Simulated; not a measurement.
# C6NPH8, PBE: a self-consistent calculation at fixed positions

Program: an electronic-structure code (development build), plane waves with its own PAW datasets. The system is an isolated atom, molecule or cluster in a periodic box.

## Input

Lengths are in Å, energies in eV and positions fractional. Keys for the starting density, mixing and convergence are left out.

```yaml
crystal:
  lattice:
    - [13.68384, 0.0, 0.0]
    - [0.0, 16.834366, 0.0]
    - [0.0, 0.0, 14.976358]
  atoms:
    - { symbol: C, position: [0.470650909, 0.493215503, 0.471872158] }
    - { symbol: C, position: [0.535821215, 0.455010708, 0.413470864] }
    - { symbol: "N", position: [0.586799061, 0.389731389, 0.440579829] }
    - { symbol: C, position: [0.578463129, 0.360787147, 0.523555973] }
    - { symbol: C, position: [0.515137348, 0.396177278, 0.585620265] }
    - { symbol: C, position: [0.459750705, 0.462434322, 0.560505636] }
    - { symbol: P, position: [0.400309439, 0.579400745, 0.437021267] }
    - { symbol: C, position: [0.506485507, 0.642786178, 0.410521455] }
    - { symbol: H, position: [0.543864066, 0.475651263, 0.347893661] }
    - { symbol: H, position: [0.61924576, 0.30949666, 0.542056099] }
    - { symbol: H, position: [0.505647633, 0.373822105, 0.652106339] }
    - { symbol: H, position: [0.411133057, 0.49191046, 0.605779497] }
    - { symbol: H, position: [0.38075424, 0.553954501, 0.349573283] }
    - { symbol: H, position: [0.53717088, 0.665882118, 0.471689621] }
    - { symbol: H, position: [0.481361262, 0.69050334, 0.368727499] }
    - { symbol: H, position: [0.560090988, 0.608737739, 0.37558028] }
kpoints:
  mp_grid: { grid: [1, 1, 1], shift: [0.0, 0.0, 0.0] }
magnetization:
  spin_polarized: false
scf:
  occupations: { method: cold, width: 0.1337 }
  lower_state_search: "off"
hamiltonian:
  pseudopotentials: { kind: paw }
  xc: pbe
basis:
  ecutwfc: 420
```

## Result

- Free energy: -2772.1211 eV per cell, -173.2576 eV per atom (its zero depends on the PAW datasets)
- Energy extrapolated to zero smearing: -2772.1211 eV per cell
- Valence electrons: 42
- k-points at the start of the run: 1
- Spin: not polarised

Electrons near each atom are the smooth valence density's integral over a sphere (radii in Å: C 1.06, N 1.02, P 1.39, H 0.66). The spheres may overlap, only waves up to 11 Å⁻¹ are summed, and the values aren't ionic charges.

| Atom | Electrons |
|---|---|
| C 1 | 4.56 |
| C 2 | 4.79 |
| N 3 | 5.42 |
| C 4 | 4.83 |
| C 5 | 4.69 |
| C 6 | 4.62 |
| P 7 | 5.29 |
| C 8 | 4.58 |
| H 9 | 0.93 |
| H 10 | 0.91 |
| H 11 | 0.89 |
| H 12 | 0.89 |
| H 13 | 0.76 |
| H 14 | 0.88 |
| H 15 | 0.89 |
| H 16 | 0.90 |

Long-wave Fourier components of the smooth valence density, as its integral over the cell times exp(-iG·r), in electrons:

| h k l | d, Å | Re | Im |
|---|---|---|---|
| 0 1 0 | 16.834 | -33.2 | -4.49 |
| 0 0 1 | 14.976 | -36.2 | -6.01 |
| 1 0 0 | 13.684 | -37.5 | 1.57 |
| 0 1 1 | 11.189 | 33.4 | 9.14 |
| 0 1 -1 | 11.189 | 23.8 | -0.19 |
| 1 1 0 | 10.618 | 34.7 | 3.83 |
| 1 -1 0 | 10.618 | 24.7 | -3.96 |
| 1 0 1 | 10.102 | 32.5 | 3.50 |
| 1 0 -1 | 10.102 | 32.1 | -6.75 |
| 1 1 1 | 8.662 | -34.9 | -8.42 |
| 1 1 -1 | 8.662 | -25.3 | 1.10 |
| 1 -1 1 | 8.662 | -16.9 | 1.01 |
| 1 -1 -1 | 8.662 | -25.2 | 7.10 |
| 0 2 0 | 8.417 | 13.8 | 7.61 |

This state isn't known to be the ground state.
